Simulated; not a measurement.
# Cd2Ag2F8, a composed functional: a self-consistent calculation at fixed positions

Program: an electronic-structure code (development build), plane waves with its own PAW datasets. The cell is a known structure type with other elements put in, then strained and with its atoms displaced. It was generated, and needn't be a real material.

## Input

Lengths are in Å, energies in eV and positions fractional. Keys for the starting density, mixing and convergence are left out.

```yaml
crystal:
  lattice:
    - [0.017722, 5.502595, 0.001754]
    - [5.503532, 0.017722, 0.011682]
    - [2.749313, 2.758459, -5.345104]
  atoms:
    - { symbol: Cd, position: [0.247494, 0.263981, 0.48831] }
    - { symbol: Cd, position: [0.717555, 0.736824, 0.548139] }
    - { symbol: Ag, position: [0.536003, 0.999592, 0.979113] }
    - { symbol: Ag, position: [0.990431, 0.475044, 0.024156] }
    - { symbol: F, position: [0.794586, 0.232553, 0.768964] }
    - { symbol: F, position: [0.293551, 0.457466, 0.733482] }
    - { symbol: F, position: [0.392158, 0.974294, 0.735497] }
    - { symbol: F, position: [0.956064, 0.873314, 0.706523] }
    - { symbol: F, position: [0.712726, 0.533663, 0.251869] }
    - { symbol: F, position: [0.191082, 0.656164, 0.244258] }
    - { symbol: F, position: [0.105867, 0.217153, 0.202975] }
    - { symbol: F, position: [0.565993, 0.088926, 0.237465] }
kpoints:
  mp_grid: { grid: [4, 4, 4], shift: [0.0, 0.0, 0.0] }
magnetization:
  spin_polarized: false
scf:
  occupations: { method: fermi_dirac, width: 0.1077 }
  lower_state_search: "off"
hamiltonian:
  pseudopotentials: { kind: paw }
  xc: { exchange: r2scan, correlation: pbesol }
basis:
  ecutwfc: 500
```

## Result

- Free energy: -38262.1602 eV per cell, -3188.5134 eV per atom (its zero depends on the PAW datasets)
- Energy extrapolated to zero smearing: -38262.0279 eV per cell
- Valence electrons: 134
- k-points at the start of the run: 36
- Spin: not polarised

Electrons near each atom are the smooth valence density's integral over a sphere (radii in Å: Cd 1.40, Ag 1.40, F 0.96). The spheres may overlap, only waves up to 11 Å⁻¹ are summed, and the values aren't ionic charges.

| Atom | Electrons |
|---|---|
| Cd 1 | 18.57 |
| Cd 2 | 18.29 |
| Ag 3 | 19.35 |
| Ag 4 | 19.07 |
| F 5 | 7.12 |
| F 6 | 6.76 |
| F 7 | 6.74 |
| F 8 | 6.74 |
| F 9 | 6.84 |
| F 10 | 6.73 |
| F 11 | 6.87 |
| F 12 | 6.74 |

Long-wave Fourier components of the smooth valence density, as its integral over the cell times exp(-iG·r), in electrons:

| h k l | d, Å | Re | Im |
|---|---|---|---|
| 0 0 1 | 5.352 | -0.89 | 3.40 |
| 0 1 0 | 4.903 | -0.33 | -7.92 |
| 1 0 0 | 4.895 | -1.51 | 0.55 |
| 1 0 1 | 4.893 | -1.35 | 1.39 |
| 0 1 1 | 4.886 | -4.05 | 7.05 |
| 1 1 1 | 3.904 | -5.90 | 4.54 |
| 1 -1 0 | 3.879 | -5.34 | 8.46 |
| 1 1 0 | 3.159 | -50.3 | 1.28 |
| 1 1 2 | 3.149 | -53.3 | 2.00 |
| 1 -1 1 | 3.144 | -56.5 | 8.41 |
| 1 -1 -1 | 3.137 | -50.0 | -2.47 |
| 0 1 -1 | 3.000 | 7.62 | -15.0 |
| 1 0 -1 | 2.994 | 6.84 | 7.72 |
| 1 0 2 | 2.993 | 3.26 | -4.90 |

This state isn't known to be the ground state.
